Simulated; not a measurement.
# F, r2SCAN: a self-consistent calculation at fixed positions

Program: an electronic-structure code (development build), plane waves with its own PAW datasets. The system is an isolated atom, molecule or cluster in a periodic box.

## Input

Lengths are in Å, energies in eV and positions fractional. Keys for the starting density, mixing and convergence are left out.

```yaml
crystal:
  lattice:
    - [11.543811, 0.0, 0.0]
    - [0.0, 11.213598, 0.0]
    - [0.0, 0.0, 11.472714]
  atoms:
    - { symbol: F, position: [0.664487, 0.128132, 0.706348] }
kpoints:
  mp_grid: { grid: [1, 1, 1], shift: [0.0, 0.0, 0.0] }
magnetization:
  spin_polarized: false
scf:
  occupations: { method: fermi_dirac }
  lower_state_search: "off"
hamiltonian:
  pseudopotentials: { kind: paw }
  xc: r2scan
basis:
  ecutwfc: 500
```

## Result

- Free energy: -804.8860 eV per cell, -804.8860 eV per atom (its zero depends on the PAW datasets)
- Energy extrapolated to zero smearing: -804.7508 eV per cell
- Valence electrons: 7
- k-points at the start of the run: 1
- Spin: not polarised

Electrons near each atom are the smooth valence density's integral over a sphere (radii in Å: F 0.96). The spheres may overlap, only waves up to 11 Å⁻¹ are summed, and the values aren't ionic charges.

| Atom | Electrons |
|---|---|
| F 1 | 6.26 |

Long-wave Fourier components of the smooth valence density, as its integral over the cell times exp(-iG·r), in electrons:

| h k l | d, Å | Re | Im |
|---|---|---|---|
| 1 0 0 | 11.544 | -3.51 | 5.89 |
| 0 0 1 | 11.473 | -1.86 | 6.60 |
| 0 1 0 | 11.214 | 4.75 | -4.94 |
| 1 0 1 | 8.137 | -4.62 | -4.87 |
| 1 0 -1 | 8.137 | 6.49 | 1.75 |
| 1 1 0 | 8.043 | 1.78 | 6.47 |
| 1 -1 0 | 8.043 | -6.54 | 1.52 |
| 0 1 1 | 8.019 | 3.40 | 5.79 |
| 0 1 -1 | 8.019 | -5.91 | -3.17 |
| 1 1 1 | 6.586 | -6.57 | -0.04 |
| 1 1 -1 | 6.586 | 5.63 | -3.39 |
| 1 -1 1 | 6.586 | 0.30 | -6.57 |
| 1 -1 -1 | 6.586 | 3.17 | 5.76 |
| 2 0 0 | 5.772 | -3.07 | -5.67 |

This state isn't known to be the ground state.
